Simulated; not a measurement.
# Rb3F6Tl, PBE: a self-consistent calculation at fixed positions

Program: an electronic-structure code (development build), plane waves with its own PAW datasets. The cell is strained, with displaced atoms. It was generated, and needn't be a real material.

## Input

Lengths are in Å, energies in eV and positions fractional. Keys for the starting density, mixing and convergence are left out.

```yaml
crystal:
  lattice:
    - [-0.007295, 6.478031, 0.022469]
    - [6.463892, -0.007295, -0.001368]
    - [3.229286, 3.219144, -4.679237]
  atoms:
    - { symbol: Rb, position: [0.502147, 0.489052, 0.991905] }
    - { symbol: F, position: [0.190861, 0.207018, 0.606847] }
    - { symbol: F, position: [0.784684, 0.794174, 0.411048] }
    - { symbol: Rb, position: [0.73285, 0.256617, 0.512332] }
    - { symbol: Rb, position: [0.248104, 0.759281, 0.500904] }
    - { symbol: F, position: [0.022786, 0.294746, 0.996065] }
    - { symbol: F, position: [0.310267, 0.016252, 0.969234] }
    - { symbol: F, position: [0.002372, 0.716197, 0.010091] }
    - { symbol: F, position: [0.669692, 0.981135, 0.030149] }
    - { symbol: Tl, position: [0.996149, 0.993383, 0.001156] }
kpoints:
  mp_grid: { grid: [4, 4, 4], shift: [0.5, 0.0, 0.5] }
magnetization:
  spin_polarized: false
scf:
  occupations: { method: cold, width: 0.0102 }
  lower_state_search: "off"
hamiltonian:
  pseudopotentials: { kind: paw }
  xc: pbe
basis:
  ecutwfc: 420
```

## Result

- Free energy: -26097.3194 eV per cell, -2609.7319 eV per atom (its zero depends on the PAW datasets)
- Energy extrapolated to zero smearing: -26097.3194 eV per cell
- Valence electrons: 82
- k-points at the start of the run: 32
- Spin: not polarised

Electrons near each atom are the smooth valence density's integral over a sphere (radii in Å: Rb 1.40, F 0.96, Tl 1.40). The spheres may overlap, only waves up to 11 Å⁻¹ are summed, and the values aren't ionic charges.

| Atom | Electrons |
|---|---|
| Rb 1 | 7.44 |
| F 2 | 6.82 |
| F 3 | 6.79 |
| Rb 4 | 7.49 |
| Rb 5 | 7.49 |
| F 6 | 6.78 |
| F 7 | 6.80 |
| F 8 | 6.90 |
| F 9 | 6.76 |
| Tl 10 | 13.02 |

Long-wave Fourier components of the smooth valence density, as its integral over the cell times exp(-iG·r), in electrons:

| h k l | d, Å | Re | Im |
|---|---|---|---|
| 1 0 0 | 5.348 | 14.2 | -0.81 |
| 0 1 1 | 5.323 | 18.9 | -0.51 |
| 0 1 0 | 5.321 | 17.2 | 0.13 |
| 1 0 1 | 5.313 | 17.8 | -1.53 |
| 0 0 1 | 4.690 | 18.5 | 1.12 |
| 1 -1 0 | 4.581 | 9.53 | -1.05 |
| 1 1 1 | 4.571 | 8.05 | 1.91 |
| 1 -1 -1 | 3.285 | 4.57 | -0.80 |
| 1 1 0 | 3.281 | 1.98 | 0.09 |
| 1 -1 1 | 3.268 | 7.47 | 0.16 |
| 1 1 2 | 3.266 | 7.59 | 1.01 |
| 2 0 1 | 3.239 | 35.3 | -0.88 |
| 0 2 1 | 3.232 | 33.8 | 0.50 |
| 1 0 -1 | 2.823 | -0.82 | -1.61 |

This state isn't known to be the ground state.
